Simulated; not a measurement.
# Co2Cl8PdRb2, PBE: a self-consistent calculation at fixed positions

Program: an electronic-structure code (development build), plane waves with its own PAW datasets. The cell is a known structure type with other elements put in, then strained and with its atoms displaced. It was generated, and needn't be a real material.

## Input

Lengths are in Å, energies in eV and positions fractional. Keys for the starting density, mixing and convergence are left out.

```yaml
crystal:
  lattice:
    - [5.679691, 3.428755, 0.214062]
    - [5.535761, -3.187108, 0.076989]
    - [3.053775, -0.114954, -9.082902]
  atoms:
    - { symbol: Co, position: [0.161317, 0.117931, 0.587772] }
    - { symbol: Co, position: [0.867852, 0.87164, 0.402206] }
    - { symbol: Cl, position: [0.935102, 0.912227, 0.702378] }
    - { symbol: Cl, position: [0.110988, 0.053508, 0.308759] }
    - { symbol: Cl, position: [0.882808, 0.366141, 0.869729] }
    - { symbol: Cl, position: [0.626104, 0.089472, 0.144024] }
    - { symbol: Cl, position: [0.098369, 0.638744, 0.135206] }
    - { symbol: Cl, position: [0.342787, 0.906438, 0.873475] }
    - { symbol: Pd, position: [0.00206, 0.990375, 0.009086] }
    - { symbol: Rb, position: [0.382082, 0.353074, 0.855797] }
    - { symbol: Rb, position: [0.617616, 0.665772, 0.163056] }
    - { symbol: Cl, position: [0.336435, 0.37097, 0.51081] }
    - { symbol: Cl, position: [0.674699, 0.643432, 0.514548] }
kpoints:
  mp_grid: { grid: [3, 4, 2], shift: [0.5, 0.5, 0.5] }
magnetization:
  spin_polarized: false
scf:
  occupations: { method: fermi_dirac }
  lower_state_search: "off"
hamiltonian:
  pseudopotentials: { kind: paw }
  xc: pbe
basis:
  ecutwfc: 420
```

## Result

- Free energy: -32403.3371 eV per cell, -2492.5644 eV per atom (its zero depends on the PAW datasets)
- Energy extrapolated to zero smearing: -32402.9548 eV per cell
- Valence electrons: 126
- k-points at the start of the run: 12
- Spin: not polarised

Electrons near each atom are the smooth valence density's integral over a sphere (radii in Å: Co 1.39, Cl 1.28, Pd 1.40, Rb 1.40). The spheres may overlap, only waves up to 11 Å⁻¹ are summed, and the values aren't ionic charges.

| Atom | Electrons |
|---|---|
| Co 1 | 15.94 |
| Co 2 | 15.99 |
| Cl 3 | 6.14 |
| Cl 4 | 6.15 |
| Cl 5 | 6.26 |
| Cl 6 | 6.25 |
| Cl 7 | 6.39 |
| Cl 8 | 6.30 |
| Pd 9 | 17.67 |
| Rb 10 | 7.48 |
| Rb 11 | 7.51 |
| Cl 12 | 6.15 |
| Cl 13 | 6.15 |

Long-wave Fourier components of the smooth valence density, as its integral over the cell times exp(-iG·r), in electrons:

| h k l | d, Å | Re | Im |
|---|---|---|---|
| 0 0 1 | 9.154 | -0.96 | -1.76 |
| 1 0 0 | 5.763 | 29.8 | -3.29 |
| 0 1 0 | 5.494 | 34.4 | 3.78 |
| 1 1 1 | 5.364 | 31.8 | 1.52 |
| 1 1 0 | 5.356 | 10.3 | 1.02 |
| 1 0 1 | 5.176 | 14.3 | 0.07 |
| 0 1 1 | 5.147 | 16.0 | -2.53 |
| 1 0 -1 | 4.624 | -17.2 | 2.42 |
| 0 0 2 | 4.577 | 21.5 | -1.34 |
| 0 1 -1 | 4.369 | -18.5 | 2.68 |
| 1 1 2 | 4.134 | -6.06 | 1.58 |
| 1 1 -1 | 4.123 | 3.81 | 0.79 |
| 0 1 2 | 3.886 | 5.77 | -2.33 |
| 1 0 2 | 3.823 | 3.42 | -1.22 |

This state isn't known to be the ground state.
